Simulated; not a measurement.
# LaC6N3, PBE: a self-consistent calculation at fixed positions

Program: an electronic-structure code (development build), plane waves with its own PAW datasets. The cell is a known structure type with other elements put in, at an estimated volume. It was generated, and needn't be a real material.

## Input

Lengths are in Å, energies in eV and positions fractional. Keys for the starting density, mixing and convergence are left out.

```yaml
crystal:
  lattice:
    - [5.262731, 3.038439, 1.352647]
    - [-5.262731, 3.038439, 1.352647]
    - [0.0, -6.076878, 1.352647]
  atoms:
    - { symbol: La, position: [0.2723, 0.2723, 0.2723] }
    - { symbol: C, position: [0.5591, 0.15312, 0.15308] }
    - { symbol: C, position: [0.15308, 0.5591, 0.15312] }
    - { symbol: C, position: [0.15312, 0.15308, 0.5591] }
    - { symbol: C, position: [0.6049, 0.86067, 0.86063] }
    - { symbol: C, position: [0.86063, 0.6049, 0.86067] }
    - { symbol: C, position: [0.86067, 0.86063, 0.6049] }
    - { symbol: "N", position: [0.4255, 0.88584, 0.88586] }
    - { symbol: "N", position: [0.88586, 0.4255, 0.88584] }
    - { symbol: "N", position: [0.88584, 0.88586, 0.4255] }
kpoints:
  mp_grid: { grid: [5, 5, 5], shift: [0.0, 0.0, 0.0] }
magnetization:
  spin_polarized: false
scf:
  occupations: { method: fermi_dirac, width: 0.1028 }
  lower_state_search: "off"
hamiltonian:
  pseudopotentials: { kind: paw }
  xc: pbe
basis:
  ecutwfc: 420
```

## Result

- Free energy: -8891.1801 eV per cell, -889.1180 eV per atom (its zero depends on the PAW datasets)
- Energy extrapolated to zero smearing: -8891.0809 eV per cell
- Valence electrons: 50
- k-points at the start of the run: 23
- Spin: not polarised

Electrons near each atom are the smooth valence density's integral over a sphere (radii in Å: La 1.40, C 1.06, N 1.02). The spheres may overlap, only waves up to 11 Å⁻¹ are summed, and the values aren't ionic charges.

| Atom | Electrons |
|---|---|
| La 1 | 8.53 |
| C 2 | 4.34 |
| C 3 | 4.34 |
| C 4 | 4.34 |
| C 5 | 4.25 |
| C 6 | 4.25 |
| C 7 | 4.25 |
| N 8 | 5.76 |
| N 9 | 5.76 |
| N 10 | 5.76 |

Long-wave Fourier components of the smooth valence density, as its integral over the cell times exp(-iG·r), in electrons:

| h k l | d, Å | Re | Im |
|---|---|---|---|
| 0 1 -1 | 5.263 | 4.65 | 0.00 |
| 1 0 -1 | 5.263 | 4.65 | 0.00 |
| 1 -1 0 | 5.263 | 4.65 | 0.00 |
| 0 0 1 | 3.707 | 3.35 | 0.25 |
| 0 1 0 | 3.707 | 3.35 | 0.25 |
| 1 0 0 | 3.707 | 3.35 | 0.25 |
| 1 1 -2 | 3.038 | -4.64 | 2.91 |
| 1 -2 1 | 3.038 | -4.64 | 2.91 |
| 2 -1 -1 | 3.038 | -4.64 | -2.91 |
| 1 1 -1 | 3.031 | -14.4 | -4.42 |
| 1 -1 1 | 3.031 | -14.4 | -4.42 |
| 1 -1 -1 | 3.031 | -14.4 | 4.42 |
| 0 2 -2 | 2.631 | 12.5 | 0.00 |
| 2 0 -2 | 2.631 | 12.5 | 0.00 |

This state isn't known to be the ground state.
